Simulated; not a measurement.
# LaB6, a composed functional: a self-consistent calculation at fixed positions

Program: an electronic-structure code (development build), plane waves with its own PAW datasets. The cell is strained, with displaced atoms. It was generated, and needn't be a real material.

## Input

Lengths are in Å, energies in eV and positions fractional. Keys for the starting density, mixing and convergence are left out.

```yaml
crystal:
  lattice:
    - [4.187825, -0.013962, 0.019972]
    - [-0.013962, 4.227531, -0.002614]
    - [0.019972, -0.002614, 4.193299]
  atoms:
    - { symbol: La, position: [0.998956, 0.001335, 0.997507] }
    - { symbol: B, position: [0.193477, 0.496122, 0.505393] }
    - { symbol: B, position: [0.50425, 0.195826, 0.499002] }
    - { symbol: B, position: [0.799681, 0.49491, 0.507377] }
    - { symbol: B, position: [0.496097, 0.807314, 0.497804] }
    - { symbol: B, position: [0.497223, 0.500786, 0.197073] }
    - { symbol: B, position: [0.496299, 0.502224, 0.79825] }
kpoints:
  mp_grid: { grid: [4, 4, 4], shift: [0.0, 0.0, 0.5] }
magnetization:
  spin_polarized: false
scf:
  occupations: { method: fermi_dirac }
  lower_state_search: "off"
hamiltonian:
  pseudopotentials: { kind: paw }
  xc: { exchange: { rpbe: 0.48, slater: 0.52 }, correlation: lda }
basis:
  ecutwfc: 420
```

## Result

- Free energy: -7129.7957 eV per cell, -1018.5422 eV per atom (its zero depends on the PAW datasets)
- Energy extrapolated to zero smearing: -7129.7892 eV per cell
- Valence electrons: 29
- k-points at the start of the run: 32
- Spin: not polarised

Electrons near each atom are the smooth valence density's integral over a sphere (radii in Å: La 1.40, B 1.15). The spheres may overlap, only waves up to 11 Å⁻¹ are summed, and the values aren't ionic charges.

| Atom | Electrons |
|---|---|
| La 1 | 8.19 |
| B 2 | 3.47 |
| B 3 | 3.49 |
| B 4 | 3.50 |
| B 5 | 3.44 |
| B 6 | 3.43 |
| B 7 | 3.51 |

Long-wave Fourier components of the smooth valence density, as its integral over the cell times exp(-iG·r), in electrons:

| h k l | d, Å | Re | Im |
|---|---|---|---|
| 0 1 0 | 4.228 | -0.57 | -0.15 |
| 0 0 1 | 4.193 | -0.69 | 0.25 |
| 1 0 0 | 4.188 | -0.64 | -0.01 |
| 1 -1 0 | 2.985 | 4.76 | 0.14 |
| 0 1 -1 | 2.979 | 4.87 | 0.16 |
| 1 0 1 | 2.977 | 4.90 | 0.09 |
| 0 1 1 | 2.975 | 4.87 | -0.01 |
| 1 1 0 | 2.965 | 4.85 | -0.01 |
| 1 0 -1 | 2.949 | 4.83 | -0.14 |
| 1 -1 1 | 2.441 | 4.75 | 0.11 |
| 1 1 1 | 2.428 | 4.57 | 0.07 |
| 1 -1 -1 | 2.423 | 4.65 | 0.03 |
| 1 1 -1 | 2.414 | 4.48 | -0.01 |
| 0 2 0 | 2.114 | 3.42 | 0.05 |

This state isn't known to be the ground state.
